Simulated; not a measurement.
# Cd2V4O8, a composed functional: a self-consistent calculation at fixed positions

Program: an electronic-structure code (development build), plane waves with its own PAW datasets. The cell is disordered. It was generated, and needn't be a real material.

## Input

Lengths are in Å, energies in eV and positions fractional. Keys for the starting density, mixing and convergence are left out.

```yaml
crystal:
  lattice:
    - [5.151376, 0.139773, 1.02114]
    - [-0.168361, 5.369381, -0.173197]
    - [-0.667908, 0.167966, 6.329613]
  atoms:
    - { symbol: Cd, position: [0.670327, 0.075186, 0.60351] }
    - { symbol: Cd, position: [0.841869, 0.512617, 0.296833] }
    - { symbol: V, position: [0.360587, 0.538713, 0.121663] }
    - { symbol: V, position: [0.518291, 0.573385, 0.673132] }
    - { symbol: V, position: [0.158432, 0.877438, 0.472183] }
    - { symbol: V, position: [0.947747, 0.73745, 0.895498] }
    - { symbol: O, position: [0.876712, 0.195324, 0.887809] }
    - { symbol: O, position: [0.727772, 0.141023, 0.160071] }
    - { symbol: O, position: [0.158033, 0.364682, 0.817071] }
    - { symbol: O, position: [0.242469, 0.050359, 0.797886] }
    - { symbol: O, position: [0.576375, 0.861707, 0.309367] }
    - { symbol: O, position: [0.531325, 0.891505, 0.923275] }
    - { symbol: O, position: [0.253196, 0.995333, 0.073185] }
    - { symbol: O, position: [0.431858, 0.178464, 0.311375] }
kpoints:
  mp_grid: { grid: [4, 4, 3], shift: [0.5, 0.0, 0.0] }
magnetization:
  spin_polarized: false
scf:
  occupations: { method: gaussian, width: 0.011 }
  lower_state_search: "off"
hamiltonian:
  pseudopotentials: { kind: paw }
  xc: { exchange: { slater: 0.19, rpbe: 0.81 }, correlation: lyp }
basis:
  ecutwfc: 420
```

## Result

- Free energy: -32548.9524 eV per cell, -2324.9252 eV per atom (its zero depends on the PAW datasets)
- Energy extrapolated to zero smearing: -32548.9520 eV per cell
- Valence electrons: 140
- k-points at the start of the run: 24
- Spin: not polarised

Electrons near each atom are the smooth valence density's integral over a sphere (radii in Å: Cd 1.40, V 1.40, O 0.95). The spheres may overlap, only waves up to 11 Å⁻¹ are summed, and the values aren't ionic charges.

| Atom | Electrons |
|---|---|
| Cd 1 | 18.87 |
| Cd 2 | 18.88 |
| V 3 | 11.71 |
| V 4 | 11.82 |
| V 5 | 11.77 |
| V 6 | 11.77 |
| O 7 | 5.40 |
| O 8 | 5.38 |
| O 9 | 5.46 |
| O 10 | 5.45 |
| O 11 | 5.48 |
| O 12 | 5.47 |
| O 13 | 5.38 |
| O 14 | 5.46 |

Long-wave Fourier components of the smooth valence density, as its integral over the cell times exp(-iG·r), in electrons:

| h k l | d, Å | Re | Im |
|---|---|---|---|
| 0 0 1 | 6.340 | -1.88 | -0.04 |
| 0 1 0 | 5.375 | 6.94 | 7.50 |
| 1 0 0 | 5.231 | -9.16 | 12.0 |
| 1 0 1 | 4.229 | 10.9 | -12.5 |
| 0 1 -1 | 4.103 | -9.11 | -13.7 |
| 0 1 1 | 4.097 | -6.83 | 16.7 |
| 1 0 -1 | 3.866 | 5.24 | -10.9 |
| 1 -1 0 | 3.768 | -14.2 | -5.58 |
| 1 1 0 | 3.730 | 0.29 | 1.80 |
| 1 -1 1 | 3.338 | -5.95 | 17.8 |
| 1 1 1 | 3.308 | -13.8 | 5.26 |
| 0 0 2 | 3.170 | -11.4 | 2.33 |
| 1 -1 -1 | 3.148 | 22.8 | -2.61 |
| 1 1 -1 | 3.129 | 4.26 | -6.98 |

This state isn't known to be the ground state.
